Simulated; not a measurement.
# DyV2O8K3, r2SCAN: a self-consistent calculation at fixed positions

Program: an electronic-structure code (development build), plane waves with its own PAW datasets. The cell is a known structure type with other elements put in, then strained and with its atoms displaced. It was generated, and needn't be a real material.

## Input

Lengths are in Å, energies in eV and positions fractional. Keys for the starting density, mixing and convergence are left out.

```yaml
crystal:
  lattice:
    - [6.012813, -0.016611, -0.01216]
    - [-3.020792, 5.220385, -0.007863]
    - [-0.015754, -0.020858, 7.841324]
  atoms:
    - { symbol: Dy, position: [0.999709, 0.989879, 0.49401], spin: 5.0 }
    - { symbol: V, position: [0.661206, 0.329623, 0.741812], spin: 2.0 }
    - { symbol: V, position: [0.332527, 0.663828, 0.252656], spin: 2.0 }
    - { symbol: O, position: [0.654995, 0.329071, 0.955916] }
    - { symbol: O, position: [0.339485, 0.663132, 0.038771] }
    - { symbol: O, position: [0.354539, 0.176003, 0.672695] }
    - { symbol: O, position: [0.836218, 0.177412, 0.667757] }
    - { symbol: O, position: [0.825982, 0.650558, 0.66747] }
    - { symbol: O, position: [0.177799, 0.346769, 0.328967] }
    - { symbol: O, position: [0.170219, 0.827936, 0.323246] }
    - { symbol: O, position: [0.651648, 0.828743, 0.329998] }
    - { symbol: K, position: [0.666288, 0.341516, 0.289027] }
    - { symbol: K, position: [0.339546, 0.66644, 0.707418] }
    - { symbol: K, position: [0.002968, 0.996758, 0.006762] }
kpoints:
  mp_grid: { grid: [4, 4, 3], shift: [0.0, 0.0, 0.5] }
magnetization:
  spin_polarized: true
scf:
  occupations: { method: gaussian, width: 0.2276 }
hamiltonian:
  pseudopotentials: { kind: paw }
  xc: r2scan
basis:
  ecutwfc: 500
```

## Result

- Free energy: -25646.0661 eV per cell, -1831.8619 eV per atom (its zero depends on the PAW datasets)
- Energy extrapolated to zero smearing: -25646.0661 eV per cell
- Valence electrons: 121
- k-points at the start of the run: 26
- Spin: collinear
- Total spin moment of the cell: about 5.0 μB

Electrons near each atom are the smooth valence density's integral over a sphere (radii in Å: Dy 1.40, V 1.40, O 0.95, K 1.40). The spheres may overlap, only waves up to 11 Å⁻¹ are summed, and the values aren't ionic charges. The spin moments are the program's own, from other spheres that don't overlap.

| Atom | Electrons | Spin moment, μB |
|---|---|---|
| Dy 1 | 17.87 | 4.89 |
| V 2 | 14.56 | 0.00 |
| V 3 | 14.35 | 0.00 |
| O 4 | 5.69 | 0.00 |
| O 5 | 5.68 | 0.00 |
| O 6 | 5.78 | 0.00 |
| O 7 | 5.70 | 0.01 |
| O 8 | 5.73 | 0.00 |
| O 9 | 5.72 | 0.00 |
| O 10 | 5.73 | 0.00 |
| O 11 | 5.74 | 0.00 |
| K 12 | 7.84 | 0.00 |
| K 13 | 7.84 | 0.00 |
| K 14 | 7.78 | 0.00 |

Long-wave Fourier components of the smooth valence density, as its integral over the cell times exp(-iG·r), in electrons:

| h k l | d, Å | Re | Im |
|---|---|---|---|
| 0 0 1 | 7.841 | -20.5 | -1.03 |
| 1 -1 0 | 5.221 | 5.48 | -1.39 |
| 0 1 0 | 5.212 | 3.64 | 0.78 |
| 1 0 0 | 5.196 | 3.04 | -0.27 |
| 0 1 -1 | 4.351 | -31.7 | -0.04 |
| 1 -1 -1 | 4.347 | -31.0 | 1.92 |
| 1 -1 1 | 4.344 | 3.79 | -0.37 |
| 1 0 -1 | 4.344 | 3.38 | 0.61 |
| 0 1 1 | 4.330 | 4.59 | -1.21 |
| 1 0 1 | 4.319 | -32.0 | -2.35 |
| 0 0 2 | 3.921 | -16.9 | -0.38 |
| 0 1 -2 | 3.141 | 25.1 | 0.04 |
| 1 0 -2 | 3.139 | 25.0 | -0.06 |
| 1 -1 -2 | 3.136 | 24.7 | -1.46 |

This state isn't known to be the ground state. An open f shell has many self-consistent states, and a run often ends in a higher one.
